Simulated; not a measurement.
# Pr5Te5PLi3F3, PBE: a self-consistent calculation at fixed positions

Program: an electronic-structure code (development build), plane waves with its own PAW datasets. The cell is a stack of two films. It was generated, and needn't be a real material.

## Input

Lengths are in Å, energies in eV and positions fractional. Keys for the starting density, mixing and convergence are left out.

```yaml
crystal:
  lattice:
    - [4.436139, -0.113453, 0.008657]
    - [-0.113453, 4.474845, 0.007727]
    - [0.04025, 0.035925, 20.654081]
  atoms:
    - { symbol: Pr, position: [0.728493, 0.451107, 0.076535] }
    - { symbol: Pr, position: [0.235894, 0.948986, 0.231561] }
    - { symbol: Pr, position: [0.723172, 0.454816, 0.382577] }
    - { symbol: Pr, position: [0.206768, 0.967627, 0.533703] }
    - { symbol: Pr, position: [0.715377, 0.463521, 0.686255] }
    - { symbol: Te, position: [0.222329, 0.948143, 0.072713] }
    - { symbol: Te, position: [0.743248, 0.451587, 0.228177] }
    - { symbol: Te, position: [0.233601, 0.962623, 0.382874] }
    - { symbol: Te, position: [0.699211, 0.473895, 0.537178] }
    - { symbol: Te, position: [0.212033, 0.973624, 0.688915] }
    - { symbol: P, position: [0.635497, 0.982188, 0.944259] }
    - { symbol: Li, position: [0.633955, 0.51421, 0.942949] }
    - { symbol: Li, position: [0.632115, 0.00029, 0.830975] }
    - { symbol: Li, position: [0.141937, 0.990403, 0.940323] }
    - { symbol: F, position: [0.135528, 0.994272, 0.831654] }
    - { symbol: F, position: [0.127986, 0.485977, 0.938472] }
    - { symbol: F, position: [0.64737, 0.474827, 0.833977] }
kpoints:
  mp_grid: { grid: [4, 4, 1], shift: [0.5, 0.0, 0.0] }
magnetization:
  spin_polarized: false
scf:
  occupations: { method: fermi_dirac }
  lower_state_search: "off"
hamiltonian:
  pseudopotentials: { kind: paw }
  xc: pbe
basis:
  ecutwfc: 420
```

## Result

- Free energy: -73380.9378 eV per cell, -4316.5258 eV per atom (its zero depends on the PAW datasets)
- Energy extrapolated to zero smearing: -73379.6856 eV per cell
- Valence electrons: 180
- k-points at the start of the run: 8
- Spin: not polarised

Electrons near each atom are the smooth valence density's integral over a sphere (radii in Å: Pr 1.40, Te 1.40, P 1.39, Li 1.40, F 0.96). The spheres may overlap, only waves up to 11 Å⁻¹ are summed, and the values aren't ionic charges.

| Atom | Electrons |
|---|---|
| Pr 1 | 10.40 |
| Pr 2 | 10.44 |
| Pr 3 | 10.44 |
| Pr 4 | 10.44 |
| Pr 5 | 10.38 |
| Te 6 | 14.21 |
| Te 7 | 14.28 |
| Te 8 | 14.29 |
| Te 9 | 14.29 |
| Te 10 | 14.22 |
| P 11 | 4.34 |
| Li 12 | 3.25 |
| Li 13 | 2.76 |
| Li 14 | 3.17 |
| F 15 | 6.62 |
| F 16 | 6.62 |
| F 17 | 6.62 |

Long-wave Fourier components of the smooth valence density, as its integral over the cell times exp(-iG·r), in electrons:

| h k l | d, Å | Re | Im |
|---|---|---|---|
| 0 0 1 | 20.654 | -5.68 | -6.41 |
| 0 0 2 | 10.327 | 1.93 | -6.38 |
| 0 0 3 | 6.885 | 4.02 | -1.14 |
| 0 0 4 | 5.163 | -1.43 | -0.01 |
| 0 1 0 | 4.471 | 2.88 | 0.02 |
| 1 0 0 | 4.432 | 1.74 | -4.41 |
| 0 1 1 | 4.373 | 0.70 | 3.66 |
| 0 1 -1 | 4.366 | -0.33 | -2.25 |
| 1 0 1 | 4.337 | 5.39 | -2.90 |
| 1 0 -1 | 4.330 | 1.92 | -3.19 |
| 0 0 5 | 4.131 | -7.79 | -9.29 |
| 0 1 2 | 4.108 | -2.83 | 3.25 |
| 0 1 -2 | 4.097 | -4.07 | 0.80 |
| 1 0 2 | 4.079 | 2.42 | -2.96 |

This state isn't known to be the ground state.
